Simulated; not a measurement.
# Pd3Lu3Mg3, r2SCAN: a self-consistent calculation at fixed positions

Program: an electronic-structure code (development build), plane waves with its own PAW datasets. The cell is a known structure type with other elements put in, at an estimated volume. It was generated, and needn't be a real material.

## Input

Lengths are in Å, energies in eV and positions fractional. Keys for the starting density, mixing and convergence are left out.

```yaml
crystal:
  lattice:
    - [7.275606, 0.0, 0.0]
    - [-3.637803, 6.300863, 0.0]
    - [0.0, 0.0, 3.919574]
  atoms:
    - { symbol: Pd, position: [0.3333, 0.6667, 0.5] }
    - { symbol: Pd, position: [0.6667, 0.3333, 0.5] }
    - { symbol: Lu, position: [0.41365, 0.0, 0.0] }
    - { symbol: Lu, position: [0.58635, 0.58635, 0.0] }
    - { symbol: Lu, position: [0.0, 0.41365, 0.0] }
    - { symbol: Pd, position: [0.0, 0.0, 0.0] }
    - { symbol: Mg, position: [0.7574, 0.0, 0.5] }
    - { symbol: Mg, position: [0.2426, 0.2426, 0.5] }
    - { symbol: Mg, position: [0.0, 0.7574, 0.5] }
kpoints:
  mp_grid: { grid: [3, 3, 5], shift: [0.0, 0.0, 0.5] }
magnetization:
  spin_polarized: false
scf:
  occupations: { method: fermi_dirac, width: 0.0122 }
  lower_state_search: "off"
hamiltonian:
  pseudopotentials: { kind: paw }
  xc: r2scan
basis:
  ecutwfc: 500
```

## Result

- Free energy: -70973.6249 eV per cell, -7885.9583 eV per atom (its zero depends on the PAW datasets)
- Energy extrapolated to zero smearing: -70973.6205 eV per cell
- Valence electrons: 159
- k-points at the start of the run: 12
- Spin: not polarised

Electrons near each atom are the smooth valence density's integral over a sphere (radii in Å: Pd 1.40, Lu 1.40, Mg 1.40). The spheres may overlap, only waves up to 11 Å⁻¹ are summed, and the values aren't ionic charges.

| Atom | Electrons |
|---|---|
| Pd 1 | 17.43 |
| Pd 2 | 17.43 |
| Lu 3 | 22.85 |
| Lu 4 | 22.85 |
| Lu 5 | 22.85 |
| Pd 6 | 17.51 |
| Mg 7 | 9.18 |
| Mg 8 | 9.18 |
| Mg 9 | 9.18 |

Long-wave Fourier components of the smooth valence density, as its integral over the cell times exp(-iG·r), in electrons:

| h k l | d, Å | Re | Im |
|---|---|---|---|
| 1 0 0 | 6.301 | -6.15 | 0.00 |
| 0 1 0 | 6.301 | -6.15 | 0.00 |
| 1 -1 0 | 6.301 | -6.17 | 0.00 |
| 0 0 1 | 3.920 | 21.0 | 0.00 |
| 1 1 0 | 3.638 | 9.45 | -21.6 |
| 2 -1 0 | 3.638 | 9.45 | 21.6 |
| 1 -2 0 | 3.638 | 9.45 | -21.6 |
| 0 1 1 | 3.328 | 4.18 | 0.00 |
| 0 1 -1 | 3.328 | 4.18 | 0.00 |
| 1 0 1 | 3.328 | 4.18 | 0.00 |
| 1 0 -1 | 3.328 | 4.18 | 0.00 |
| 1 -1 1 | 3.328 | 4.19 | 0.00 |
| 1 -1 -1 | 3.328 | 4.19 | 0.00 |
| 2 0 0 | 3.150 | 26.9 | 0.00 |

This state isn't known to be the ground state.
